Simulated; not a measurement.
# Ge4Rh3IrLu4, PBE: a self-consistent calculation at fixed positions

Program: an electronic-structure code (development build), plane waves with its own PAW datasets. The cell is a crystal's, with a point defect. It was generated, and needn't be a real material.

## Input

Lengths are in Å, energies in eV and positions fractional. Keys for the starting density, mixing and convergence are left out.

```yaml
crystal:
  lattice:
    - [6.607463, -0.088262, 0.045017]
    - [-0.055242, 4.318129, 0.000824]
    - [0.050077, 0.001465, 7.406631]
  atoms:
    - { symbol: Ge, position: [0.775448, 0.335718, 0.598671] }
    - { symbol: Ge, position: [0.704122, 0.750881, 0.131086] }
    - { symbol: Ge, position: [0.280981, 0.224417, 0.891148] }
    - { symbol: Ge, position: [0.208332, 0.711303, 0.413105] }
    - { symbol: Rh, position: [0.19052, 0.266628, 0.570999] }
    - { symbol: Rh, position: [0.30549, 0.757519, 0.092391] }
    - { symbol: Rh, position: [0.637851, 0.281036, 0.952396] }
    - { symbol: Ir, position: [0.878008, 0.718113, 0.455631] }
    - { symbol: Lu, position: [0.505696, 0.283701, 0.323881] }
    - { symbol: Lu, position: [0.01211, 0.786931, 0.796566] }
    - { symbol: Lu, position: [0.999739, 0.289771, 0.16452] }
    - { symbol: Lu, position: [0.495363, 0.724952, 0.688496] }
kpoints:
  mp_grid: { grid: [3, 4, 3], shift: [0.0, 0.0, 0.5] }
magnetization:
  spin_polarized: false
scf:
  occupations: { method: fermi_dirac, width: 0.0253 }
  lower_state_search: "off"
hamiltonian:
  pseudopotentials: { kind: paw }
  xc: pbe
basis:
  ecutwfc: 420
```

## Result

- Free energy: -107260.0359 eV per cell, -8938.3363 eV per atom (its zero depends on the PAW datasets)
- Energy extrapolated to zero smearing: -107260.0300 eV per cell
- Valence electrons: 224
- k-points at the start of the run: 19
- Spin: not polarised

Electrons near each atom are the smooth valence density's integral over a sphere (radii in Å: Ge 1.40, Rh 1.40, Ir 1.40, Lu 1.40). The spheres may overlap, only waves up to 11 Å⁻¹ are summed, and the values aren't ionic charges.

| Atom | Electrons |
|---|---|
| Ge 1 | 13.84 |
| Ge 2 | 13.19 |
| Ge 3 | 13.42 |
| Ge 4 | 13.87 |
| Rh 5 | 16.58 |
| Rh 6 | 16.40 |
| Rh 7 | 16.39 |
| Ir 8 | 16.59 |
| Lu 9 | 23.07 |
| Lu 10 | 23.06 |
| Lu 11 | 22.98 |
| Lu 12 | 23.02 |

Long-wave Fourier components of the smooth valence density, as its integral over the cell times exp(-iG·r), in electrons:

| h k l | d, Å | Re | Im |
|---|---|---|---|
| 0 0 1 | 7.406 | -4.26 | 1.02 |
| 1 0 0 | 6.605 | 0.48 | -8.13 |
| 1 0 1 | 4.963 | 2.76 | 1.61 |
| 1 0 -1 | 4.897 | -4.45 | -1.02 |
| 0 1 0 | 4.317 | -20.6 | 1.27 |
| 0 1 1 | 3.731 | -12.0 | 0.85 |
| 0 1 -1 | 3.729 | 35.2 | -13.9 |
| 0 0 2 | 3.703 | -7.24 | -13.0 |
| 1 -1 0 | 3.658 | 1.44 | -15.4 |
| 1 1 0 | 3.571 | 6.46 | -0.20 |
| 2 0 0 | 3.303 | 16.8 | -7.50 |
| 1 -1 1 | 3.289 | 1.56 | 17.2 |
| 1 -1 -1 | 3.271 | -10.1 | -5.53 |
| 1 0 2 | 3.249 | 13.7 | -6.05 |

This state isn't known to be the ground state.
